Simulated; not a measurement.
# Al5CoDy, PBE: a self-consistent calculation at fixed positions

Program: an electronic-structure code (development build), plane waves with its own PAW datasets. The cell is a known structure type with other elements put in, then strained and with its atoms displaced. It was generated, and needn't be a real material.

## Input

Lengths are in Å, energies in eV and positions fractional. Keys for the starting density, mixing and convergence are left out.

```yaml
crystal:
  lattice:
    - [4.141863, -0.106041, 0.036572]
    - [-0.106041, 4.053101, -0.039384]
    - [0.059607, -0.064191, 6.462709]
  atoms:
    - { symbol: Al, position: [0.056241, 0.507446, 0.294554] }
    - { symbol: Al, position: [0.539029, 0.949272, 0.304408] }
    - { symbol: Al, position: [0.948925, 0.519884, 0.68917] }
    - { symbol: Al, position: [0.476072, 0.027463, 0.699653] }
    - { symbol: Co, position: [0.006325, 0.000771, 0.494243] }
    - { symbol: Al, position: [0.527849, 0.494171, 0.999487] }
    - { symbol: Dy, position: [0.973314, 0.997269, 0.995401] }
kpoints:
  mp_grid: { grid: [4, 5, 3], shift: [0.0, 0.0, 0.0] }
magnetization:
  spin_polarized: false
scf:
  occupations: { method: fermi_dirac }
  lower_state_search: "off"
hamiltonian:
  pseudopotentials: { kind: paw }
  xc: pbe
basis:
  ecutwfc: 420
```

## Result

- Free energy: -18417.4933 eV per cell, -2631.0705 eV per atom (its zero depends on the PAW datasets)
- Energy extrapolated to zero smearing: -18417.1442 eV per cell
- Valence electrons: 52
- k-points at the start of the run: 31
- Spin: not polarised

Electrons near each atom are the smooth valence density's integral over a sphere (radii in Å: Al 1.40, Co 1.39, Dy 1.40). The spheres may overlap, only waves up to 11 Å⁻¹ are summed, and the values aren't ionic charges.

| Atom | Electrons |
|---|---|
| Al 1 | 2.42 |
| Al 2 | 2.43 |
| Al 3 | 2.41 |
| Al 4 | 2.38 |
| Co 5 | 17.25 |
| Al 6 | 2.40 |
| Dy 7 | 18.35 |

Long-wave Fourier components of the smooth valence density, as its integral over the cell times exp(-iG·r), in electrons:

| h k l | d, Å | Re | Im |
|---|---|---|---|
| 0 0 1 | 6.461 | 1.34 | -0.11 |
| 1 0 0 | 4.137 | 28.3 | 2.34 |
| 0 1 0 | 4.048 | 28.3 | 0.55 |
| 1 0 1 | 3.512 | -0.99 | 2.90 |
| 0 1 -1 | 3.460 | -0.84 | 0.20 |
| 1 0 -1 | 3.457 | -0.39 | 3.15 |
| 0 1 1 | 3.402 | -0.20 | 0.16 |
| 0 0 2 | 3.231 | 25.0 | 1.65 |
| 1 -1 0 | 2.971 | 23.6 | 1.37 |
| 1 1 0 | 2.822 | 22.9 | 1.70 |
| 1 -1 1 | 2.727 | 0.75 | 2.02 |
| 1 -1 -1 | 2.673 | -0.20 | 2.20 |
| 1 1 -1 | 2.587 | -0.14 | 2.63 |
| 1 1 1 | 2.585 | -0.09 | 2.41 |

This state isn't known to be the ground state.
